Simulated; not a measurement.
# Hg2I2Ag4S3, PBE: a self-consistent calculation at fixed positions

Program: an electronic-structure code (development build), plane waves with its own PAW datasets. The system is an isolated atom, molecule or cluster in a periodic box.

## Input

Lengths are in Å, energies in eV and positions fractional. Keys for the starting density, mixing and convergence are left out.

```yaml
crystal:
  lattice:
    - [14.36996, 0.0, 0.0]
    - [0.0, 14.658127, 0.0]
    - [0.0, 0.0, 15.026399]
  atoms:
    - { symbol: Hg, position: [0.70348509, 0.344870385, 0.459146769] }
    - { symbol: I, position: [0.495330964, 0.290685666, 0.556425296] }
    - { symbol: Ag, position: [0.467952273, 0.680811455, 0.691718672] }
    - { symbol: S, position: [0.490756394, 0.519957405, 0.716438556] }
    - { symbol: Hg, position: [0.626044331, 0.453625762, 0.649728492] }
    - { symbol: Ag, position: [0.660659334, 0.709314334, 0.457013336] }
    - { symbol: Ag, position: [0.587767492, 0.478539664, 0.283561444] }
    - { symbol: Ag, position: [0.376426395, 0.601314781, 0.428519863] }
    - { symbol: I, position: [0.566838249, 0.544172213, 0.459275997] }
    - { symbol: S, position: [0.29651491, 0.452649819, 0.433462841] }
    - { symbol: S, position: [0.611440332, 0.310100009, 0.306759855] }
kpoints:
  mp_grid: { grid: [1, 1, 1], shift: [0.0, 0.0, 0.0] }
magnetization:
  spin_polarized: false
scf:
  occupations: { method: gaussian, width: 0.0306 }
  lower_state_search: "off"
hamiltonian:
  pseudopotentials: { kind: paw }
  xc: pbe
basis:
  ecutwfc: 420
```

## Result

- Free energy: -75711.2793 eV per cell, -6882.8436 eV per atom (its zero depends on the PAW datasets)
- Energy extrapolated to zero smearing: -75711.2653 eV per cell
- Valence electrons: 168
- k-points at the start of the run: 1
- Spin: not polarised

Electrons near each atom are the smooth valence density's integral over a sphere (radii in Å: Hg 1.40, I 1.40, Ag 1.40, S 1.32). The spheres may overlap, only waves up to 11 Å⁻¹ are summed, and the values aren't ionic charges.

| Atom | Electrons |
|---|---|
| Hg 1 | 18.40 |
| I 2 | 14.97 |
| Ag 3 | 17.87 |
| S 4 | 5.17 |
| Hg 5 | 18.48 |
| Ag 6 | 17.80 |
| Ag 7 | 17.88 |
| Ag 8 | 17.89 |
| I 9 | 15.01 |
| S 10 | 4.93 |
| S 11 | 5.01 |

Long-wave Fourier components of the smooth valence density, as its integral over the cell times exp(-iG·r), in electrons:

| h k l | d, Å | Re | Im |
|---|---|---|---|
| 0 0 1 | 15.026 | -116 | -3.62 |
| 0 1 0 | 14.658 | -109 | 3.01 |
| 1 0 0 | 14.370 | -120 | 45.1 |
| 0 1 1 | 10.493 | 63.3 | 7.44 |
| 0 1 -1 | 10.493 | 79.1 | -6.79 |
| 1 0 1 | 10.385 | 85.8 | -37.1 |
| 1 0 -1 | 10.385 | 69.2 | -26.2 |
| 1 1 0 | 10.261 | 94.6 | -33.7 |
| 1 -1 0 | 10.261 | 62.8 | -19.6 |
| 1 1 1 | 8.474 | -49.1 | 14.1 |
| 1 1 -1 | 8.474 | -63.0 | 19.7 |
| 1 -1 1 | 8.474 | -47.5 | 10.9 |
| 1 -1 -1 | 8.474 | -31.7 | 14.5 |
| 0 0 2 | 7.513 | 27.1 | 12.6 |

This state isn't known to be the ground state.
